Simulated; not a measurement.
# Co2F6K2, r2SCAN +U: a self-consistent calculation at fixed positions

Program: an electronic-structure code (development build), plane waves with its own PAW datasets. The cell is a known structure type with other elements put in, at an estimated volume. It was generated, and needn't be a real material.

## Input

Lengths are in Å, energies in eV and positions fractional. Keys for the starting density, mixing and convergence are left out.

```yaml
crystal:
  lattice:
    - [0.0, 4.07950941, 4.07950941]
    - [4.07950941, 0.0, 4.07950941]
    - [4.07950941, 4.07950941, 0.0]
  atoms:
    - { symbol: Co, position: [0.0, 0.0, 0.0], spin: 3.0 }
    - { symbol: Co, position: [0.5, 0.5, 0.5], spin: -3.0 }
    - { symbol: F, position: [0.75, 0.25, 0.25] }
    - { symbol: F, position: [0.25, 0.75, 0.75] }
    - { symbol: F, position: [0.25, 0.75, 0.25] }
    - { symbol: F, position: [0.75, 0.25, 0.75] }
    - { symbol: F, position: [0.25, 0.25, 0.75] }
    - { symbol: F, position: [0.75, 0.75, 0.25] }
    - { symbol: K, position: [0.25, 0.25, 0.25] }
    - { symbol: K, position: [0.75, 0.75, 0.75] }
kpoints:
  mp_grid: { grid: [4, 4, 4], shift: [0.0, 0.0, 0.0] }
magnetization:
  spin_polarized: true
scf:
  occupations: { method: fermi_dirac }
hamiltonian:
  pseudopotentials: { kind: paw }
  xc: r2scan
  hubbard:
    projectors: all-electron-ortho-atomic
    sites: [{ species: Co, l: d, u_eff: 3.26 }]
basis:
  ecutwfc: 500
```

## Result

- Free energy: -18214.6708 eV per cell, -1821.4671 eV per atom (its zero depends on the PAW datasets)
- Energy extrapolated to zero smearing: -18214.6708 eV per cell
- Valence electrons: 94
- k-points at the start of the run: 36 (the crystal's symmetry wasn't imposed)
- Spin: collinear
- Total spin moment of the cell: about 0.0 μB

Electrons near each atom are the smooth valence density's integral over a sphere (radii in Å: Co 1.39, F 0.96, K 1.40). The spheres may overlap, only waves up to 11 Å⁻¹ are summed, and the values aren't ionic charges. The spin moments are the program's own, from other spheres that don't overlap.

| Atom | Electrons | Spin moment, μB |
|---|---|---|
| Co 1 | 16.41 | 2.64 |
| Co 2 | 16.41 | -2.64 |
| F 3 | 6.76 | 0.00 |
| F 4 | 6.76 | 0.00 |
| F 5 | 6.76 | 0.00 |
| F 6 | 6.76 | 0.00 |
| F 7 | 6.76 | 0.00 |
| F 8 | 6.76 | 0.00 |
| K 9 | 7.81 | 0.00 |
| K 10 | 7.81 | 0.00 |

Long-wave Fourier components of the smooth valence density, as its integral over the cell times exp(-iG·r), in electrons:

| h k l | d, Å | Re | Im |
|---|---|---|---|
| 0 1 1 | 4.080 | 27.8 | 0.00 |
| 1 0 1 | 4.080 | 27.8 | 0.00 |
| 1 1 0 | 4.080 | 27.8 | 0.00 |
| 0 1 -1 | 2.885 | 23.3 | 0.00 |
| 1 0 -1 | 2.885 | 23.2 | 0.00 |
| 1 1 2 | 2.885 | 23.2 | 0.00 |
| 1 2 1 | 2.885 | 23.2 | 0.00 |
| 1 -1 0 | 2.885 | 23.2 | 0.00 |
| 2 1 1 | 2.885 | 23.1 | 0.00 |
| 0 1 2 | 2.460 | 0.07 | 0.00 |
| 0 2 1 | 2.460 | -0.07 | 0.00 |
| 1 0 2 | 2.460 | 0.03 | 0.00 |
| 1 1 -1 | 2.460 | 0.03 | 0.00 |
| 1 2 0 | 2.460 | -0.03 | 0.00 |

This state isn't known to be the ground state.
